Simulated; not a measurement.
# Pt7Sb4Sm3, a composed functional: a self-consistent calculation at fixed positions

Program: an electronic-structure code (development build), plane waves with its own PAW datasets. The cell is disordered. It was generated, and needn't be a real material.

## Input

Lengths are in Å, energies in eV and positions fractional. Keys for the starting density, mixing and convergence are left out.

```yaml
crystal:
  lattice:
    - [5.608378, -1.756188, 0.746016]
    - [0.66953, 6.858063, -1.09595]
    - [-0.171028, -0.849054, 8.112707]
  atoms:
    - { symbol: Pt, position: [0.639749, 0.352196, 0.133442] }
    - { symbol: Pt, position: [0.786858, 0.02526, 0.134117] }
    - { symbol: Sb, position: [0.196004, 0.986806, 0.506031] }
    - { symbol: Sb, position: [0.47587, 0.35652, 0.757311] }
    - { symbol: Pt, position: [0.657246, 0.008837, 0.45582] }
    - { symbol: Pt, position: [0.990325, 0.214432, 0.894218] }
    - { symbol: Sm, position: [0.481351, 0.976145, 0.85045] }
    - { symbol: Sm, position: [0.270294, 0.441668, 0.474378] }
    - { symbol: Pt, position: [0.763553, 0.689457, 0.889647] }
    - { symbol: Sm, position: [0.380993, 0.688362, 0.168101] }
    - { symbol: Sb, position: [0.877549, 0.727013, 0.247618] }
    - { symbol: Sb, position: [0.74459, 0.706799, 0.569984] }
    - { symbol: Pt, position: [0.219069, 0.070198, 0.194775] }
    - { symbol: Pt, position: [0.153883, 0.580253, 0.844719] }
kpoints:
  mp_grid: { grid: [3, 3, 3], shift: [0.0, 0.0, 0.0] }
magnetization:
  spin_polarized: false
scf:
  occupations: { method: cold, width: 0.0985 }
  lower_state_search: "off"
hamiltonian:
  pseudopotentials: { kind: paw }
  xc:
    exchange: { pbe: { weight: 1.0, kappa: 1.097, mu: 0.1619 } }
    correlation: pbe
basis:
  ecutwfc: 420
```

## Result

- Free energy: -137327.2948 eV per cell, -9809.0925 eV per atom (its zero depends on the PAW datasets)
- Energy extrapolated to zero smearing: -137327.2289 eV per cell
- Valence electrons: 234
- k-points at the start of the run: 14
- Spin: not polarised

Electrons near each atom are the smooth valence density's integral over a sphere (radii in Å: Pt 1.40, Sb 1.40, Sm 1.40). The spheres may overlap, only waves up to 11 Å⁻¹ are summed, and the values aren't ionic charges.

| Atom | Electrons |
|---|---|
| Pt 1 | 16.93 |
| Pt 2 | 17.15 |
| Sb 3 | 13.16 |
| Sb 4 | 13.23 |
| Pt 5 | 17.00 |
| Pt 6 | 16.83 |
| Sm 7 | 13.78 |
| Sm 8 | 13.75 |
| Pt 9 | 17.11 |
| Sm 10 | 13.85 |
| Sb 11 | 13.38 |
| Sb 12 | 13.30 |
| Pt 13 | 16.96 |
| Pt 14 | 17.07 |

Long-wave Fourier components of the smooth valence density, as its integral over the cell times exp(-iG·r), in electrons:

| h k l | d, Å | Re | Im |
|---|---|---|---|
| 0 0 1 | 7.849 | 23.4 | -7.15 |
| 0 1 0 | 6.609 | 15.6 | 10.0 |
| 0 1 -1 | 5.780 | -9.92 | 16.5 |
| 1 0 0 | 5.758 | -10.3 | 12.7 |
| 1 0 1 | 4.840 | 14.4 | 11.8 |
| 1 -1 0 | 4.828 | 19.5 | 5.26 |
| 1 -1 1 | 4.651 | -19.7 | -1.56 |
| 0 1 1 | 4.549 | -6.52 | -31.5 |
| 1 0 -1 | 4.468 | 1.56 | 13.5 |
| 1 1 0 | 3.978 | -14.0 | 14.1 |
| 0 0 2 | 3.925 | -3.77 | 6.42 |
| 0 1 -2 | 3.795 | 15.5 | 4.90 |
| 1 -1 -1 | 3.726 | -5.58 | 7.77 |
| 1 1 -1 | 3.677 | 16.4 | 8.65 |

This state isn't known to be the ground state.
